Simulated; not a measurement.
# Fe2Ag2O4, r2SCAN +U: a self-consistent calculation at fixed positions

Program: an electronic-structure code (development build), plane waves with its own PAW datasets. The cell is a known structure type with other elements put in, at an estimated volume. It was generated, and needn't be a real material.

## Input

Lengths are in Å, energies in eV and positions fractional. Keys for the starting density, mixing and convergence are left out.

```yaml
crystal:
  lattice:
    - [1.46872496, 2.54390749, 0.0]
    - [4.40617487, -2.54390749, 0.0]
    - [0.0, -1.69593468, 6.12010044]
  atoms:
    - { symbol: Fe, position: [0.25, 0.25, 0.5] }
    - { symbol: Fe, position: [0.75, 0.75, 0.5] }
    - { symbol: Ag, position: [0.0, 0.0, 0.0] }
    - { symbol: Ag, position: [0.5, 0.5, 0.0] }
    - { symbol: O, position: [0.17325, 0.94225, 0.3465] }
    - { symbol: O, position: [0.67325, 0.44225, 0.3465] }
    - { symbol: O, position: [0.32675, 0.55775, 0.6535] }
    - { symbol: O, position: [0.82675, 0.05775, 0.6535] }
kpoints:
  mp_grid: { grid: [6, 4, 3], shift: [0.0, 0.5, 0.5] }
magnetization:
  spin_polarized: true
scf:
  occupations: { method: fermi_dirac, width: 0.0506 }
hamiltonian:
  pseudopotentials: { kind: paw }
  xc: r2scan
  hubbard:
    projectors: all-electron-ortho-atomic
    sites:
      - { species: Fe, l: d, u_eff: 6.43 }
      - { species: O, l: p, u_eff: 6.88 }
basis:
  ecutwfc: 500
```

## Result

- Free energy: -26439.5054 eV per cell, -3304.9382 eV per atom (its zero depends on the PAW datasets)
- Energy extrapolated to zero smearing: -26439.5054 eV per cell
- Valence electrons: 94
- k-points at the start of the run: 36
- Spin: collinear
- Total spin moment of the cell: about 10.0 μB

Electrons near each atom are the smooth valence density's integral over a sphere (radii in Å: Fe 1.40, Ag 1.40, O 0.95). The spheres may overlap, only waves up to 11 Å⁻¹ are summed, and the values aren't ionic charges. The spin moments are the program's own, from other spheres that don't overlap.

| Atom | Electrons | Spin moment, μB |
|---|---|---|
| Fe 1 | 16.28 | 4.19 |
| Fe 2 | 16.28 | 4.19 |
| Ag 3 | 18.08 | 0.01 |
| Ag 4 | 18.08 | 0.01 |
| O 5 | 5.96 | 0.19 |
| O 6 | 5.96 | 0.19 |
| O 7 | 5.96 | 0.19 |
| O 8 | 5.96 | 0.19 |

Long-wave Fourier components of the smooth valence density, as its integral over the cell times exp(-iG·r), in electrons:

| h k l | d, Å | Re | Im |
|---|---|---|---|
| 0 0 1 | 6.120 | -7.61 | 0.00 |
| 0 0 2 | 3.060 | 41.5 | 0.00 |
| 1 1 0 | 2.520 | 14.1 | 0.00 |
| 1 -1 -1 | 2.520 | 14.1 | 0.00 |
| 0 2 0 | 2.520 | 14.1 | 0.00 |
| 1 1 -1 | 2.451 | 42.6 | 0.00 |
| 1 -1 0 | 2.451 | 42.6 | 0.00 |
| 0 2 1 | 2.451 | 42.6 | 0.00 |
| 0 2 -1 | 2.225 | 23.5 | 0.00 |
| 1 -1 -2 | 2.225 | 23.5 | 0.00 |
| 1 1 1 | 2.225 | 23.5 | 0.00 |
| 1 1 -2 | 2.091 | -11.1 | 0.00 |
| 1 -1 1 | 2.091 | -11.1 | 0.00 |
| 0 2 2 | 2.091 | -11.1 | 0.00 |

This state isn't known to be the ground state.
